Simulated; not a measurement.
# Co2Sc6C8, LDA: a self-consistent calculation at fixed positions

Program: an electronic-structure code (development build), plane waves with its own PAW datasets. The cell matches entry 2300693 of the Crystallography Open Database, at 1.032 times its volume per atom.

## Input

Lengths are in Å, energies in eV and positions fractional. Keys for the starting density, mixing and convergence are left out.

```yaml
crystal:
  lattice:
    - [2.79435585, 6.0437925, 0.0]
    - [2.79435585, -6.0437925, 0.0]
    - [1.40132145, 0.0, -5.41539089]
  atoms:
    - { symbol: Co, position: [0.2582, 0.2582, 0.7405], spin: 3.0 }
    - { symbol: Co, position: [0.7418, 0.7418, 0.2595], spin: -3.0 }
    - { symbol: Sc, position: [0.7534, 0.7534, 0.754] }
    - { symbol: Sc, position: [0.2466, 0.2466, 0.246] }
    - { symbol: Sc, position: [0.18819, 0.81181, 0.0] }
    - { symbol: Sc, position: [0.81181, 0.18819, 0.0] }
    - { symbol: Sc, position: [0.31127, 0.68873, 0.5] }
    - { symbol: Sc, position: [0.68873, 0.31127, 0.5] }
    - { symbol: C, position: [0.542, 0.294, 0.9192] }
    - { symbol: C, position: [0.706, 0.458, 0.0808] }
    - { symbol: C, position: [0.458, 0.706, 0.0808] }
    - { symbol: C, position: [0.294, 0.542, 0.9192] }
    - { symbol: C, position: [0.2071, 0.9601, 0.579] }
    - { symbol: C, position: [0.0399, 0.7929, 0.421] }
    - { symbol: C, position: [0.7929, 0.0399, 0.421] }
    - { symbol: C, position: [0.9601, 0.2071, 0.579] }
kpoints:
  mp_grid: { grid: [4, 4, 4], shift: [0.0, 0.0, 0.0] }
magnetization:
  spin_polarized: true
scf:
  occupations: { method: methfessel_paxton, width: 0.0359 }
hamiltonian:
  pseudopotentials: { kind: paw }
  xc: lda
basis:
  ecutwfc: 420
```

## Result

- Free energy: -24611.9742 eV per cell, -1538.2484 eV per atom (its zero depends on the PAW datasets)
- Energy extrapolated to zero smearing: -24611.9741 eV per cell
- Valence electrons: 132
- k-points at the start of the run: 24
- Spin: collinear
- Total spin moment of the cell: about -0.3 μB

Electrons near each atom are the smooth valence density's integral over a sphere (radii in Å: Co 1.39, Sc 1.40, C 1.06). The spheres may overlap, only waves up to 11 Å⁻¹ are summed, and the values aren't ionic charges. The spin moments are the program's own, from other spheres that don't overlap.

| Atom | Electrons | Spin moment, μB |
|---|---|---|
| Co 1 | 17.11 | -0.07 |
| Co 2 | 17.11 | -0.07 |
| Sc 3 | 9.97 | -0.01 |
| Sc 4 | 9.97 | -0.01 |
| Sc 5 | 9.81 | -0.01 |
| Sc 6 | 9.81 | -0.01 |
| Sc 7 | 9.84 | -0.01 |
| Sc 8 | 9.84 | -0.01 |
| C 9 | 4.08 | 0.00 |
| C 10 | 4.08 | 0.00 |
| C 11 | 4.08 | 0.00 |
| C 12 | 4.08 | 0.00 |
| C 13 | 4.08 | -0.01 |
| C 14 | 4.08 | -0.01 |
| C 15 | 4.08 | -0.01 |
| C 16 | 4.08 | -0.01 |

Long-wave Fourier components of the smooth valence density, as its integral over the cell times exp(-iG·r), in electrons:

| h k l | d, Å | Re | Im |
|---|---|---|---|
| 1 -1 0 | 6.044 | 23.8 | 0.00 |
| 0 0 1 | 5.415 | -1.46 | 0.00 |
| 0 1 0 | 4.938 | -1.15 | 0.00 |
| 1 0 0 | 4.938 | -1.15 | 0.00 |
| 0 1 1 | 4.152 | 16.1 | 0.00 |
| 1 0 1 | 4.152 | 16.1 | 0.00 |
| 1 -1 1 | 4.033 | -1.30 | 0.00 |
| 1 -1 -1 | 4.033 | -1.30 | 0.00 |
| 0 1 -1 | 3.293 | -16.8 | 0.00 |
| 1 0 -1 | 3.293 | -16.8 | 0.00 |
| 1 -2 0 | 3.232 | -1.01 | 0.00 |
| 2 -1 0 | 3.232 | -1.01 | 0.00 |
| 2 -2 0 | 3.022 | 19.9 | 0.00 |
| 1 -2 -1 | 2.978 | -4.05 | 0.00 |

This state isn't known to be the ground state.
